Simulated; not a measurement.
# SrTiO3, r2SCAN: a self-consistent calculation at fixed positions

Program: an electronic-structure code (development build), plane waves with its own PAW datasets. The cell is strained, with displaced atoms. It was generated, and needn't be a real material.

## Input

Lengths are in Å, energies in eV and positions fractional. Keys for the starting density, mixing and convergence are left out.

```yaml
crystal:
  lattice:
    - [3.871329, -0.005806, -0.027556]
    - [-0.005806, 3.972114, -0.035778]
    - [-0.027556, -0.035778, 3.768622]
  atoms:
    - { symbol: Sr, position: [0.008083, 0.007218, 0.001904] }
    - { symbol: Ti, position: [0.4988, 0.49817, 0.490818] }
    - { symbol: O, position: [0.001947, 0.489112, 0.483725] }
    - { symbol: O, position: [0.500869, 0.993278, 0.496254] }
    - { symbol: O, position: [0.503617, 0.507679, 0.99565] }
kpoints:
  mp_grid: { grid: [5, 5, 5], shift: [0.5, 0.0, 0.0] }
magnetization:
  spin_polarized: true
scf:
  occupations: { method: fermi_dirac, width: 0.0171 }
hamiltonian:
  pseudopotentials: { kind: paw }
  xc: r2scan
basis:
  ecutwfc: 500
```

## Result

- Free energy: -7774.5859 eV per cell, -1554.9172 eV per atom (its zero depends on the PAW datasets)
- Energy extrapolated to zero smearing: -7774.5859 eV per cell
- Valence electrons: 40
- k-points at the start of the run: 63
- Spin: collinear, with every site's spin moment under 0.01 μB

Electrons near each atom are the smooth valence density's integral over a sphere (radii in Å: Sr 1.40, Ti 1.40, O 0.95). The spheres may overlap, only waves up to 11 Å⁻¹ are summed, and the values aren't ionic charges.

| Atom | Electrons |
|---|---|
| Sr 1 | 8.08 |
| Ti 2 | 12.23 |
| O 3 | 5.80 |
| O 4 | 5.77 |
| O 5 | 5.83 |

Long-wave Fourier components of the smooth valence density, as its integral over the cell times exp(-iG·r), in electrons:

| h k l | d, Å | Re | Im |
|---|---|---|---|
| 0 1 0 | 3.972 | -7.63 | -0.26 |
| 1 0 0 | 3.871 | -7.61 | -0.29 |
| 0 0 1 | 3.768 | -7.52 | -1.06 |
| 1 -1 0 | 2.776 | 6.60 | 0.62 |
| 1 1 0 | 2.768 | 6.53 | -0.98 |
| 0 1 -1 | 2.759 | 6.53 | -0.35 |
| 1 0 -1 | 2.720 | 6.43 | 0.09 |
| 0 1 1 | 2.708 | 6.31 | 0.75 |
| 1 0 1 | 2.681 | 6.30 | -0.14 |
| 1 1 -1 | 2.256 | 8.21 | -0.51 |
| 1 -1 1 | 2.238 | 8.14 | -0.17 |
| 1 -1 -1 | 2.232 | 8.05 | -0.55 |
| 1 1 1 | 2.206 | 7.90 | -0.11 |
| 0 2 0 | 1.986 | 16.1 | 0.29 |

This state isn't known to be the ground state.
